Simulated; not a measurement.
# YSn6Cr6, r2SCAN: a self-consistent calculation at fixed positions

Program: an electronic-structure code (development build), plane waves with its own PAW datasets. The cell is a known structure type with other elements put in, at an estimated volume. It was generated, and needn't be a real material.

## Input

Lengths are in Å, energies in eV and positions fractional. Keys for the starting density, mixing and convergence are left out.

```yaml
crystal:
  lattice:
    - [2.795887, 4.842614, 0.0]
    - [-2.795887, 4.842614, 0.0]
    - [0.0, 0.0, 8.972469]
  atoms:
    - { symbol: "Y", position: [0.0, 0.0, 0.0] }
    - { symbol: Sn, position: [0.3333, 0.3334, 0.5] }
    - { symbol: Sn, position: [0.6666, 0.6667, 0.5] }
    - { symbol: Sn, position: [0.3333, 0.3334, 0.0] }
    - { symbol: Sn, position: [0.6666, 0.6667, 0.0] }
    - { symbol: Sn, position: [0.0, 0.0, 0.346] }
    - { symbol: Sn, position: [0.0, 0.0, 0.654] }
    - { symbol: Cr, position: [0.5, 0.5, 0.259] }
    - { symbol: Cr, position: [0.5, 0.0, 0.259] }
    - { symbol: Cr, position: [0.0, 0.5, 0.259] }
    - { symbol: Cr, position: [0.0, 0.5, 0.741] }
    - { symbol: Cr, position: [0.5, 0.0, 0.741] }
    - { symbol: Cr, position: [0.5, 0.5, 0.741] }
kpoints:
  mp_grid: { grid: [4, 4, 2], shift: [0.0, 0.0, 0.5] }
magnetization:
  spin_polarized: false
scf:
  occupations: { method: gaussian, width: 0.2114 }
  lower_state_search: "off"
hamiltonian:
  pseudopotentials: { kind: paw }
  xc: r2scan
basis:
  ecutwfc: 500
```

## Result

- Free energy: -60384.0275 eV per cell, -4644.9252 eV per atom (its zero depends on the PAW datasets)
- Energy extrapolated to zero smearing: -60383.8947 eV per cell
- Valence electrons: 179
- k-points at the start of the run: 7
- Spin: not polarised

Electrons near each atom are the smooth valence density's integral over a sphere (radii in Å: Y 1.40, Sn 1.40, Cr 1.40). The spheres may overlap, only waves up to 11 Å⁻¹ are summed, and the values aren't ionic charges.

| Atom | Electrons |
|---|---|
| Y 1 | 8.83 |
| Sn 2 | 12.48 |
| Sn 3 | 12.48 |
| Sn 4 | 12.41 |
| Sn 5 | 12.41 |
| Sn 6 | 12.39 |
| Sn 7 | 12.39 |
| Cr 8 | 13.31 |
| Cr 9 | 13.31 |
| Cr 10 | 13.31 |
| Cr 11 | 13.31 |
| Cr 12 | 13.31 |
| Cr 13 | 13.31 |

Long-wave Fourier components of the smooth valence density, as its integral over the cell times exp(-iG·r), in electrons:

| h k l | d, Å | Re | Im |
|---|---|---|---|
| 0 0 1 | 8.973 | -9.37 | 0.00 |
| 0 1 0 | 4.843 | -15.7 | 0.01 |
| 1 0 0 | 4.843 | -15.7 | -0.01 |
| 1 1 0 | 4.843 | -15.7 | 0.00 |
| 0 0 2 | 4.486 | -26.2 | 0.00 |
| 0 1 1 | 4.261 | -3.32 | 0.00 |
| 0 1 -1 | 4.261 | -3.32 | 0.00 |
| 1 0 1 | 4.261 | -3.32 | 0.00 |
| 1 0 -1 | 4.261 | -3.32 | 0.00 |
| 1 1 1 | 4.261 | -3.32 | 0.00 |
| 1 1 -1 | 4.261 | -3.32 | 0.00 |
| 0 1 2 | 3.291 | 1.64 | 0.01 |
| 0 1 -2 | 3.291 | 1.64 | 0.01 |
| 1 0 2 | 3.291 | 1.64 | -0.01 |

This state isn't known to be the ground state.
